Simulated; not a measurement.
# Na2F6Cu2, r2SCAN: a self-consistent calculation at fixed positions

Program: an electronic-structure code (development build), plane waves with its own PAW datasets. The cell is a known structure type with other elements put in, at an estimated volume. It was generated, and needn't be a real material.

## Input

Lengths are in Å, energies in eV and positions fractional. Keys for the starting density, mixing and convergence are left out.

```yaml
crystal:
  lattice:
    - [3.81831733, 3.81831733, 0.0]
    - [3.81831733, -3.81831733, 0.0]
    - [0.0, 0.0, 3.81831733]
  atoms:
    - { symbol: Na, position: [0.0, 0.0, 0.0] }
    - { symbol: Na, position: [0.5, 0.5, 0.0] }
    - { symbol: F, position: [0.25, 0.75, 0.5] }
    - { symbol: F, position: [0.75, 0.25, 0.5] }
    - { symbol: F, position: [0.25, 0.25, 0.5] }
    - { symbol: F, position: [0.75, 0.75, 0.5] }
    - { symbol: F, position: [0.0, 0.5, 0.0] }
    - { symbol: F, position: [0.5, 0.0, 0.0] }
    - { symbol: Cu, position: [0.0, 0.5, 0.5], spin: 1.0 }
    - { symbol: Cu, position: [0.5, 0.0, 0.5], spin: 1.0 }
kpoints:
  mp_grid: { grid: [4, 4, 5], shift: [0.5, 0.5, 0.0] }
magnetization:
  spin_polarized: true
scf:
  occupations: { method: fermi_dirac }
hamiltonian:
  pseudopotentials: { kind: paw }
  xc: r2scan
basis:
  ecutwfc: 500
```

## Result

- Free energy: -21102.8865 eV per cell, -2110.2886 eV per atom (its zero depends on the PAW datasets)
- Energy extrapolated to zero smearing: -21102.8593 eV per cell
- Valence electrons: 98
- k-points at the start of the run: 9
- Spin: collinear
- Total spin moment of the cell: about 2.0 μB

Electrons near each atom are the smooth valence density's integral over a sphere (radii in Å: Na 1.40, F 0.96, Cu 1.40). The spheres may overlap, only waves up to 11 Å⁻¹ are summed, and the values aren't ionic charges. The spin moments are the program's own, from other spheres that don't overlap.

| Atom | Electrons | Spin moment, μB |
|---|---|---|
| Na 1 | 8.19 | 0.00 |
| Na 2 | 8.19 | 0.00 |
| F 3 | 6.78 | 0.08 |
| F 4 | 6.78 | 0.08 |
| F 5 | 6.78 | 0.08 |
| F 6 | 6.78 | 0.08 |
| F 7 | 6.78 | 0.08 |
| F 8 | 6.78 | 0.08 |
| Cu 9 | 19.58 | 0.77 |
| Cu 10 | 19.58 | 0.77 |

Long-wave Fourier components of the smooth valence density, as the integral over the cell of the density times exp(-iG·r), in electrons:

| h k l | d, Å | Re | Im |
|---|---|---|---|
| 0 0 1 | 3.818 | -29.2 | 0.00 |
| 1 1 0 | 3.818 | -29.2 | 0.00 |
| 1 -1 0 | 3.818 | -29.2 | 0.00 |
| 0 2 0 | 2.700 | 29.8 | 0.00 |
| 1 1 1 | 2.700 | 29.8 | 0.00 |
| 1 1 -1 | 2.700 | 29.8 | 0.00 |
| 1 -1 1 | 2.700 | 29.8 | 0.00 |
| 1 -1 -1 | 2.700 | 29.8 | 0.00 |
| 2 0 0 | 2.700 | 29.8 | 0.00 |
| 0 2 1 | 2.204 | 13.5 | 0.00 |
| 0 2 -1 | 2.204 | 13.5 | 0.00 |
| 2 0 1 | 2.204 | 13.5 | 0.00 |
| 2 0 -1 | 2.204 | 13.5 | 0.00 |
| 0 0 2 | 1.909 | 55.1 | 0.00 |

This state isn't known to be the ground state.
